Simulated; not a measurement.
# Ce2Ca2, PBE: a self-consistent calculation at fixed positions

Program: an electronic-structure code (development build), plane waves with its own PAW datasets. The cell is disordered. It was generated, and needn't be a real material.

## Input

Lengths are in Å, energies in eV and positions fractional. Keys for the starting density, mixing and convergence are left out.

```yaml
crystal:
  lattice:
    - [4.842965, 0.611887, 0.328332]
    - [0.412762, 4.569954, -1.082767]
    - [0.040306, 0.242737, 5.87302]
  atoms:
    - { symbol: Ce, position: [0.729219, 0.042613, 0.532358] }
    - { symbol: Ce, position: [0.331491, 0.571255, 0.327491] }
    - { symbol: Ca, position: [0.752207, 0.620345, 0.901914] }
    - { symbol: Ca, position: [0.12496, 0.060558, 0.994791] }
kpoints:
  mp_grid: { grid: [4, 4, 3], shift: [0.5, 0.0, 0.0] }
magnetization:
  spin_polarized: false
scf:
  occupations: { method: fermi_dirac }
  lower_state_search: "off"
hamiltonian:
  pseudopotentials: { kind: paw }
  xc: pbe
basis:
  ecutwfc: 420
```

## Result

- Free energy: -16782.2228 eV per cell, -4195.5557 eV per atom (its zero depends on the PAW datasets)
- Energy extrapolated to zero smearing: -16781.9362 eV per cell
- Valence electrons: 44
- k-points at the start of the run: 24
- Spin: not polarised

Electrons near each atom are the smooth valence density's integral over a sphere (radii in Å: Ce 1.40, Ca 1.40). The spheres may overlap, only waves up to 11 Å⁻¹ are summed, and the values aren't ionic charges.

| Atom | Electrons |
|---|---|
| Ce 1 | 9.43 |
| Ce 2 | 9.42 |
| Ca 3 | 8.61 |
| Ca 4 | 8.57 |

Long-wave Fourier components of the smooth valence density, as its integral over the cell times exp(-iG·r), in electrons:

| h k l | d, Å | Re | Im |
|---|---|---|---|
| 0 0 1 | 5.731 | 1.84 | -1.14 |
| 1 0 0 | 4.766 | 0.55 | 3.17 |
| 0 1 0 | 4.525 | 1.94 | 3.61 |
| 0 1 -1 | 3.978 | -1.46 | -2.26 |
| 1 0 1 | 3.901 | -2.86 | -0.03 |
| 1 1 0 | 3.696 | 3.87 | -1.02 |
| 1 0 -1 | 3.466 | 15.3 | -4.95 |
| 0 1 1 | 3.238 | -0.70 | 4.08 |
| 1 1 -1 | 3.222 | -7.77 | -9.30 |
| 1 1 1 | 3.002 | 0.53 | -19.1 |
| 1 -1 0 | 2.981 | 7.38 | 2.21 |
| 1 -1 1 | 2.910 | 14.7 | -9.47 |
| 0 0 2 | 2.865 | 8.55 | 7.20 |
| 0 1 -2 | 2.687 | 13.4 | 4.73 |

This state isn't known to be the ground state.
